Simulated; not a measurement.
# Ce4Bi2O4, a composed functional: a self-consistent calculation at fixed positions

Program: an electronic-structure code (development build), plane waves with its own PAW datasets. The cell is a slab in vacuum. It was generated, and needn't be a real material.

## Input

Lengths are in Å, energies in eV and positions fractional. Keys for the starting density, mixing and convergence are left out.

```yaml
crystal:
  lattice:
    - [3.997775, 0.0, 0.0]
    - [0.018127, 3.918882, 0.0]
    - [0.0, 0.0, 23.441144]
  atoms:
    - { symbol: Ce, position: [0.582755, 0.414758, 0.043496] }
    - { symbol: Ce, position: [0.018957, 0.995054, 0.327855] }
    - { symbol: Ce, position: [0.059729, 0.973568, 0.152243] }
    - { symbol: Ce, position: [0.525668, 0.505135, 0.444639] }
    - { symbol: Bi, position: [0.583444, 0.433967, 0.241164] }
    - { symbol: Bi, position: [0.995939, 0.02618, 0.526994] }
    - { symbol: O, position: [0.605894, 0.905006, 0.095706] }
    - { symbol: O, position: [0.031569, 0.489814, 0.384834] }
    - { symbol: O, position: [0.05218, 0.456763, 0.099872] }
    - { symbol: O, position: [0.512379, 0.985397, 0.391449] }
kpoints:
  mp_grid: { grid: [5, 5, 1], shift: [0.0, 0.5, 0.0] }
magnetization:
  spin_polarized: false
scf:
  occupations: { method: fermi_dirac }
  lower_state_search: "off"
hamiltonian:
  pseudopotentials: { kind: paw }
  xc: { exchange: { pbe: 0.51, rpw86: 0.49 }, correlation: pbe }
basis:
  ecutwfc: 420
```

## Result

- Free energy: -53586.5573 eV per cell, -5358.6557 eV per atom (its zero depends on the PAW datasets)
- Energy extrapolated to zero smearing: -53586.1639 eV per cell
- Valence electrons: 102
- k-points at the start of the run: 13
- Spin: not polarised

Electrons near each atom are the smooth valence density's integral over a sphere (radii in Å: Ce 1.40, Bi 1.40, O 0.95). The spheres may overlap, only waves up to 11 Å⁻¹ are summed, and the values aren't ionic charges.

| Atom | Electrons |
|---|---|
| Ce 1 | 9.39 |
| Ce 2 | 9.31 |
| Ce 3 | 9.41 |
| Ce 4 | 9.34 |
| Bi 5 | 13.01 |
| Bi 6 | 12.83 |
| O 7 | 5.71 |
| O 8 | 5.66 |
| O 9 | 5.71 |
| O 10 | 5.66 |

Long-wave Fourier components of the smooth valence density, as its integral over the cell times exp(-iG·r), in electrons:

| h k l | d, Å | Re | Im |
|---|---|---|---|
| 0 0 1 | 23.441 | -11.7 | -54.1 |
| 0 0 2 | 11.721 | 13.2 | -5.78 |
| 0 0 3 | 7.814 | -9.10 | -19.1 |
| 0 0 4 | 5.860 | -2.19 | -10.3 |
| 0 0 5 | 4.688 | -6.62 | -1.02 |
| 1 0 0 | 3.998 | 2.63 | 7.45 |
| 1 0 1 | 3.941 | -4.39 | 5.62 |
| 1 0 -1 | 3.941 | -12.5 | 0.06 |
| 0 1 0 | 3.919 | 0.92 | -5.92 |
| 0 0 6 | 3.907 | -9.64 | -11.6 |
| 0 1 1 | 3.865 | -12.1 | 4.04 |
| 0 1 -1 | 3.865 | -6.74 | -4.57 |
| 1 0 2 | 3.784 | 4.56 | -4.08 |
| 1 0 -2 | 3.784 | 0.47 | 5.07 |

This state isn't known to be the ground state.
